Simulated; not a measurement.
# Ba2Cl6MnW, a composed functional: a self-consistent calculation at fixed positions

Program: an electronic-structure code (development build), plane waves with its own PAW datasets. The cell is a known structure type with other elements put in, at an estimated volume. It was generated, and needn't be a real material.

## Input

Lengths are in Å, energies in eV and positions fractional. Keys for the starting density, mixing and convergence are left out.

```yaml
crystal:
  lattice:
    - [0.0, 5.020314, 5.020314]
    - [5.020314, 0.0, 5.020314]
    - [5.020314, 5.020314, 0.0]
  atoms:
    - { symbol: Ba, position: [0.25, 0.25, 0.25] }
    - { symbol: Ba, position: [0.75, 0.75, 0.75] }
    - { symbol: Cl, position: [0.75, 0.25, 0.25] }
    - { symbol: Cl, position: [0.25, 0.75, 0.25] }
    - { symbol: Cl, position: [0.25, 0.75, 0.75] }
    - { symbol: Cl, position: [0.75, 0.25, 0.75] }
    - { symbol: Cl, position: [0.25, 0.25, 0.75] }
    - { symbol: Cl, position: [0.75, 0.75, 0.25] }
    - { symbol: Mn, position: [0.0, 0.0, 0.0] }
    - { symbol: W, position: [0.5, 0.5, 0.5] }
kpoints:
  mp_grid: { grid: [2, 2, 2], shift: [0, 0, 0] }
magnetization:
  spin_polarized: false
scf:
  occupations: { method: fermi_dirac }
hamiltonian:
  pseudopotentials: { kind: paw }
  xc:
    exchange: pbe
    correlation: pbe
    exx: { coeff: 0.49, omega: 0.243 }
basis:
  ecutwfc: 420
```

## Result

The hybrid ran on the mesh above. Its free energy and density were then corrected to a 3×3×3 mesh, by adding the change that a PBE run showed between the two meshes.

- Free energy: -32695.8337 eV per cell, -3269.5834 eV per atom (its zero depends on the PAW datasets)
- Valence electrons: 91
- k-points at the start of the run: 3
- Spin: not polarised

Electrons near each atom are the smooth valence density's integral over a sphere (radii in Å: Ba 1.40, Cl 1.28, Mn 1.40, W 1.40). The spheres may overlap, only waves up to 11 Å⁻¹ are summed, and the values aren't ionic charges.

| Atom | Electrons |
|---|---|
| Ba 1 | 7.22 |
| Ba 2 | 7.22 |
| Cl 3 | 6.32 |
| Cl 4 | 6.32 |
| Cl 5 | 6.32 |
| Cl 6 | 6.32 |
| Cl 7 | 6.32 |
| Cl 8 | 6.32 |
| Mn 9 | 14.29 |
| W 10 | 12.45 |

Long-wave Fourier components of the smooth valence density, as its integral over the cell times exp(-iG·r), in electrons:

| h k l | d, Å | Re | Im |
|---|---|---|---|
| 0 0 1 | 5.797 | 1.80 | 0.00 |
| 0 1 0 | 5.797 | 1.80 | 0.00 |
| 1 0 0 | 5.797 | 1.80 | 0.00 |
| 1 1 1 | 5.797 | 1.80 | 0.00 |
| 0 1 1 | 5.020 | 22.6 | 0.00 |
| 1 0 1 | 5.020 | 22.6 | 0.00 |
| 1 1 0 | 5.020 | 22.6 | 0.00 |
| 0 1 -1 | 3.550 | 20.3 | 0.00 |
| 1 0 -1 | 3.550 | 20.3 | 0.00 |
| 1 1 2 | 3.550 | 20.3 | 0.00 |
| 1 -1 0 | 3.550 | 20.3 | 0.00 |
| 1 2 1 | 3.550 | 20.3 | 0.00 |
| 2 1 1 | 3.550 | 20.3 | 0.00 |
| 0 1 2 | 3.027 | 3.09 | 0.00 |

This state isn't known to be the ground state.
